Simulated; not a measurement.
# Na2Os6P6, PBE: a self-consistent calculation at fixed positions

Program: an electronic-structure code (development build), plane waves with its own PAW datasets. The cell is a known structure type with other elements put in, then strained and with its atoms displaced. It was generated, and needn't be a real material.

## Input

Lengths are in Å, energies in eV and positions fractional. Keys for the starting density, mixing and convergence are left out.

```yaml
crystal:
  lattice:
    - [3.461905, 0.019597, -0.02715]
    - [0.045416, 7.846728, 0.010021]
    - [-0.077327, 0.012316, 9.709899]
  atoms:
    - { symbol: Na, position: [0.011789, 0.372265, 0.002987] }
    - { symbol: Na, position: [0.990726, 0.62225, 0.497486] }
    - { symbol: Os, position: [0.503343, 0.182818, 0.414383] }
    - { symbol: Os, position: [0.497846, 0.818611, 0.919818] }
    - { symbol: Os, position: [0.999945, 0.709663, 0.225127] }
    - { symbol: Os, position: [0.012322, 0.293956, 0.725585] }
    - { symbol: Os, position: [0.989655, 0.000604, 0.149921] }
    - { symbol: Os, position: [0.989739, 0.999218, 0.646078] }
    - { symbol: P, position: [0.994248, 0.234834, 0.274397] }
    - { symbol: P, position: [0.999025, 0.762989, 0.775769] }
    - { symbol: P, position: [0.482679, 0.06614, 0.004229] }
    - { symbol: P, position: [0.509509, 0.929368, 0.510246] }
    - { symbol: P, position: [0.489959, 0.632845, 0.075975] }
    - { symbol: P, position: [0.510582, 0.371634, 0.583231] }
kpoints:
  mp_grid: { grid: [5, 3, 2], shift: [0.5, 0.5, 0.0] }
magnetization:
  spin_polarized: false
scf:
  occupations: { method: fermi_dirac }
  lower_state_search: "off"
hamiltonian:
  pseudopotentials: { kind: paw }
  xc: pbe
basis:
  ecutwfc: 420
```

## Result

- Free energy: -75808.7656 eV per cell, -5414.9118 eV per atom (its zero depends on the PAW datasets)
- Energy extrapolated to zero smearing: -75808.6059 eV per cell
- Valence electrons: 144
- k-points at the start of the run: 16
- Spin: not polarised

Electrons near each atom are the smooth valence density's integral over a sphere (radii in Å: Na 1.40, Os 1.40, P 1.39). The spheres may overlap, only waves up to 11 Å⁻¹ are summed, and the values aren't ionic charges.

| Atom | Electrons |
|---|---|
| Na 1 | 8.43 |
| Na 2 | 8.44 |
| Os 3 | 15.39 |
| Os 4 | 15.55 |
| Os 5 | 14.93 |
| Os 6 | 14.95 |
| Os 7 | 15.23 |
| Os 8 | 15.25 |
| P 9 | 5.32 |
| P 10 | 5.17 |
| P 11 | 5.36 |
| P 12 | 5.33 |
| P 13 | 5.32 |
| P 14 | 5.20 |

Long-wave Fourier components of the smooth valence density, as its integral over the cell times exp(-iG·r), in electrons:

| h k l | d, Å | Re | Im |
|---|---|---|---|
| 0 0 1 | 9.709 | 0.15 | -0.61 |
| 0 1 0 | 7.846 | 24.4 | 0.04 |
| 0 1 1 | 6.111 | 8.80 | 16.9 |
| 0 1 -1 | 6.095 | -8.35 | 17.8 |
| 0 0 2 | 4.854 | 0.89 | -14.5 |
| 0 1 2 | 4.133 | -3.68 | -8.39 |
| 0 1 -2 | 4.123 | -3.92 | 9.71 |
| 0 2 0 | 3.923 | -14.1 | 0.64 |
| 0 2 1 | 3.641 | -23.2 | 18.9 |
| 0 2 -1 | 3.634 | 21.6 | 17.9 |
| 1 0 0 | 3.461 | 30.0 | 0.52 |
| 1 0 -1 | 3.277 | -1.21 | -1.45 |
| 1 0 1 | 3.244 | 0.46 | -1.97 |
| 0 0 3 | 3.236 | 0.99 | 0.19 |

This state isn't known to be the ground state.
